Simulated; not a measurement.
# Ir5Y, PBE: a self-consistent calculation at fixed positions

Program: an electronic-structure code (development build), plane waves with its own PAW datasets. The cell is a known structure type with other elements put in, then strained and with its atoms displaced. It was generated, and needn't be a real material.

## Input

Lengths are in Å, energies in eV and positions fractional. Keys for the starting density, mixing and convergence are left out.

```yaml
crystal:
  lattice:
    - [5.297964, 0.000292, -0.00638]
    - [-2.648729, 4.608791, 0.001201]
    - [-0.005133, -0.001848, 4.26778]
  atoms:
    - { symbol: Ir, position: [0.326145, 0.688426, 0.001867] }
    - { symbol: Ir, position: [0.648733, 0.295584, 0.960835] }
    - { symbol: "Y", position: [0.999788, 0.994319, 0.988545] }
    - { symbol: Ir, position: [0.526882, 0.022006, 0.479477] }
    - { symbol: Ir, position: [0.506821, 0.515237, 0.47308] }
    - { symbol: Ir, position: [0.991596, 0.501412, 0.497866] }
kpoints:
  mp_grid: { grid: [4, 4, 4], shift: [0.5, 0.0, 0.0] }
magnetization:
  spin_polarized: false
scf:
  occupations: { method: fermi_dirac }
  lower_state_search: "off"
hamiltonian:
  pseudopotentials: { kind: paw }
  xc: pbe
basis:
  ecutwfc: 420
```

## Result

- Free energy: -63526.4606 eV per cell, -10587.7434 eV per atom (its zero depends on the PAW datasets)
- Energy extrapolated to zero smearing: -63526.3526 eV per cell
- Valence electrons: 96
- k-points at the start of the run: 32
- Spin: not polarised

Electrons near each atom are the smooth valence density's integral over a sphere (radii in Å: Ir 1.40, Y 1.40). The spheres may overlap, only waves up to 11 Å⁻¹ are summed, and the values aren't ionic charges.

| Atom | Electrons |
|---|---|
| Ir 1 | 16.17 |
| Ir 2 | 16.28 |
| Y 3 | 8.83 |
| Ir 4 | 16.38 |
| Ir 5 | 16.12 |
| Ir 6 | 16.22 |

Long-wave Fourier components of the smooth valence density, as its integral over the cell times exp(-iG·r), in electrons:

| h k l | d, Å | Re | Im |
|---|---|---|---|
| 0 1 0 | 4.609 | -14.6 | -0.60 |
| 1 0 0 | 4.593 | -19.6 | 2.41 |
| 1 -1 0 | 4.593 | -22.4 | -0.46 |
| 0 0 1 | 4.268 | -5.64 | -0.48 |
| 0 1 -1 | 3.133 | 6.52 | 0.25 |
| 1 0 -1 | 3.131 | 6.50 | -5.69 |
| 0 1 1 | 3.130 | 11.6 | 0.80 |
| 1 -1 -1 | 3.129 | 0.77 | 0.80 |
| 1 -1 1 | 3.124 | 5.26 | -1.86 |
| 1 0 1 | 3.123 | 2.80 | -1.97 |
| 1 1 0 | 2.658 | 12.8 | 3.43 |
| 1 -2 0 | 2.658 | 12.1 | -2.33 |
| 2 -1 0 | 2.649 | 12.5 | -1.12 |
| 0 2 0 | 2.304 | 13.4 | -4.36 |

This state isn't known to be the ground state.
